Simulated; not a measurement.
# Sn2V2Fe3, PBE: a self-consistent calculation at fixed positions

Program: an electronic-structure code (development build), plane waves with its own PAW datasets. The cell is a crystal's, with a point defect. It was generated, and needn't be a real material.

## Input

Lengths are in Å, energies in eV and positions fractional. Keys for the starting density, mixing and convergence are left out.

```yaml
crystal:
  lattice:
    - [-5.881807, 3.052958, 2.952419]
    - [2.940934, 0.013918, 2.938563]
    - [2.914956, 2.961168, 0.039895]
  atoms:
    - { symbol: Sn, position: [0.999542, 0.999525, 0.99783] }
    - { symbol: Sn, position: [0.505332, 0.498169, 0.515684] }
    - { symbol: V, position: [0.243562, 0.755467, 0.744808] }
    - { symbol: V, position: [0.756969, 0.263756, 0.249675] }
    - { symbol: Fe, position: [0.117058, 0.377679, 0.365321] }
    - { symbol: Fe, position: [0.629731, 0.877482, 0.877905] }
    - { symbol: Fe, position: [0.868474, 0.622541, 0.632982] }
kpoints:
  mp_grid: { grid: [3, 5, 5], shift: [0.5, 0.5, 0.0] }
magnetization:
  spin_polarized: false
scf:
  occupations: { method: fermi_dirac }
  lower_state_search: "off"
hamiltonian:
  pseudopotentials: { kind: paw }
  xc: pbe
basis:
  ecutwfc: 420
```

## Result

- Free energy: -31314.5427 eV per cell, -4473.5061 eV per atom (its zero depends on the PAW datasets)
- Energy extrapolated to zero smearing: -31314.5062 eV per cell
- Valence electrons: 102
- k-points at the start of the run: 38
- Spin: not polarised

Electrons near each atom are the smooth valence density's integral over a sphere (radii in Å: Sn 1.40, V 1.40, Fe 1.40). The spheres may overlap, only waves up to 11 Å⁻¹ are summed, and the values aren't ionic charges.

| Atom | Electrons |
|---|---|
| Sn 1 | 12.82 |
| Sn 2 | 12.61 |
| V 3 | 12.16 |
| V 4 | 12.47 |
| Fe 5 | 16.18 |
| Fe 6 | 16.16 |
| Fe 7 | 16.21 |

Long-wave Fourier components of the smooth valence density, as its integral over the cell times exp(-iG·r), in electrons:

| h k l | d, Å | Re | Im |
|---|---|---|---|
| 1 0 0 | 6.880 | 11.9 | 12.3 |
| 0 0 1 | 3.547 | -7.91 | 9.62 |
| 1 -1 -1 | 3.542 | -9.48 | 7.48 |
| 0 1 0 | 3.528 | -9.47 | 8.63 |
| 2 0 0 | 3.440 | -0.48 | -12.8 |
| 0 1 1 | 3.420 | -0.61 | 12.5 |
| 1 -1 0 | 3.399 | -0.36 | 10.8 |
| 1 0 -1 | 3.359 | 1.31 | 13.1 |
| 1 0 1 | 2.980 | -1.65 | -1.29 |
| 2 -1 -1 | 2.934 | -1.65 | -0.94 |
| 1 1 0 | 2.932 | -1.76 | -1.66 |
| 1 1 1 | 2.737 | 5.24 | -5.36 |
| 2 -1 0 | 2.721 | 5.97 | -5.41 |
| 2 0 -1 | 2.673 | 6.79 | -6.16 |

This state isn't known to be the ground state.
